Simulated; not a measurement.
# Al12Lu6Ge12, PBEsol: a self-consistent calculation at fixed positions

Program: an electronic-structure code (development build), plane waves with its own PAW datasets. The cell is a slab in vacuum. It was generated, and needn't be a real material.

## Input

Lengths are in Å, energies in eV and positions fractional. Keys for the starting density, mixing and convergence are left out.

```yaml
crystal:
  lattice:
    - [4.274874, 0.0, 0.0]
    - [0.008865, -6.822652, 0.0]
    - [0.0, 0.0, 32.358817]
  atoms:
    - { symbol: Al, position: [0.271784, 0.650278, 0.020754] }
    - { symbol: Al, position: [0.752933, 0.623702, 0.13417] }
    - { symbol: Al, position: [0.264538, 0.664826, 0.250424] }
    - { symbol: Al, position: [0.724064, 0.638291, 0.364999] }
    - { symbol: Al, position: [0.274248, 0.665364, 0.474204] }
    - { symbol: Al, position: [0.802086, 0.667099, 0.59047] }
    - { symbol: Al, position: [0.278895, 0.359256, 0.099377] }
    - { symbol: Al, position: [0.76649, 0.382064, 0.210175] }
    - { symbol: Al, position: [0.259298, 0.350403, 0.325959] }
    - { symbol: Al, position: [0.761128, 0.358967, 0.438732] }
    - { symbol: Al, position: [0.241019, 0.371854, 0.556208] }
    - { symbol: Al, position: [0.794517, 0.386361, 0.672136] }
    - { symbol: Lu, position: [0.754262, 0.009083, 0.059506] }
    - { symbol: Lu, position: [0.275001, 0.002893, 0.168728] }
    - { symbol: Lu, position: [0.725685, 0.988422, 0.286218] }
    - { symbol: Lu, position: [0.236945, 0.997232, 0.401393] }
    - { symbol: Lu, position: [0.715061, 0.008435, 0.518747] }
    - { symbol: Lu, position: [0.263378, 0.01135, 0.630896] }
    - { symbol: Ge, position: [0.249683, 0.258416, 0.02076] }
    - { symbol: Ge, position: [0.741024, 0.281875, 0.133999] }
    - { symbol: Ge, position: [0.245218, 0.270277, 0.250095] }
    - { symbol: Ge, position: [0.72061, 0.270768, 0.363393] }
    - { symbol: Ge, position: [0.286722, 0.29698, 0.479539] }
    - { symbol: Ge, position: [0.768933, 0.284635, 0.589815] }
    - { symbol: Ge, position: [0.24382, 0.743388, 0.093777] }
    - { symbol: Ge, position: [0.748623, 0.76663, 0.211422] }
    - { symbol: Ge, position: [0.283284, 0.773361, 0.322675] }
    - { symbol: Ge, position: [0.7354, 0.739232, 0.436717] }
    - { symbol: Ge, position: [0.265285, 0.771412, 0.556444] }
    - { symbol: Ge, position: [0.770781, 0.767107, 0.6704] }
kpoints:
  mp_grid: { grid: [4, 3, 1], shift: [0.5, 0.5, 0.0] }
magnetization:
  spin_polarized: false
scf:
  occupations: { method: methfessel_paxton, width: 0.0237 }
  lower_state_search: "off"
hamiltonian:
  pseudopotentials: { kind: paw }
  xc: pbesol
basis:
  ecutwfc: 420
```

## Result

- Free energy: -145007.6492 eV per cell, -4833.5883 eV per atom (its zero depends on the PAW datasets)
- Energy extrapolated to zero smearing: -145007.6494 eV per cell
- Valence electrons: 354
- k-points at the start of the run: 6
- Spin: not polarised

Electrons near each atom are the smooth valence density's integral over a sphere (radii in Å: Al 1.40, Lu 1.40, Ge 1.40). The spheres may overlap, only waves up to 11 Å⁻¹ are summed, and the values aren't ionic charges.

| Atom | Electrons |
|---|---|
| Al 1 | 1.82 |
| Al 2 | 2.14 |
| Al 3 | 2.11 |
| Al 4 | 2.10 |
| Al 5 | 2.11 |
| Al 6 | 2.13 |
| Al 7 | 2.18 |
| Al 8 | 2.08 |
| Al 9 | 2.05 |
| Al 10 | 2.13 |
| Al 11 | 2.12 |
| Al 12 | 1.72 |
| Lu 13 | 22.73 |
| Lu 14 | 22.75 |
| Lu 15 | 22.86 |
| Lu 16 | 22.77 |
| Lu 17 | 22.77 |
| Lu 18 | 22.73 |
| Ge 19 | 12.76 |
| Ge 20 | 13.33 |
| Ge 21 | 13.08 |
| Ge 22 | 13.21 |
| Ge 23 | 13.14 |
| Ge 24 | 13.16 |
| Ge 25 | 13.15 |
| Ge 26 | 13.15 |
| Ge 27 | 13.18 |
| Ge 28 | 13.26 |
| Ge 29 | 13.18 |
| Ge 30 | 12.78 |

Long-wave Fourier components of the smooth valence density, as its integral over the cell times exp(-iG·r), in electrons:

| h k l | d, Å | Re | Im |
|---|---|---|---|
| 0 0 1 | 32.359 | -75.2 | -113 |
| 0 0 2 | 16.179 | 28.2 | -71.7 |
| 0 0 3 | 10.786 | 11.0 | -2.90 |
| 0 0 4 | 8.090 | -23.6 | -25.0 |
| 0 1 0 | 6.823 | 112 | -0.55 |
| 0 1 1 | 6.676 | -28.6 | -46.3 |
| 0 1 -1 | 6.676 | -19.1 | 25.0 |
| 0 0 5 | 6.472 | 3.24 | -29.9 |
| 0 1 2 | 6.287 | 7.03 | -43.5 |
| 0 1 -2 | 6.287 | 3.86 | 9.41 |
| 0 1 3 | 5.766 | 11.0 | 4.28 |
| 0 1 -3 | 5.766 | 6.64 | -0.71 |
| 0 0 6 | 5.393 | 4.24 | -5.19 |
| 0 1 4 | 5.215 | -22.7 | -21.1 |

This state isn't known to be the ground state.
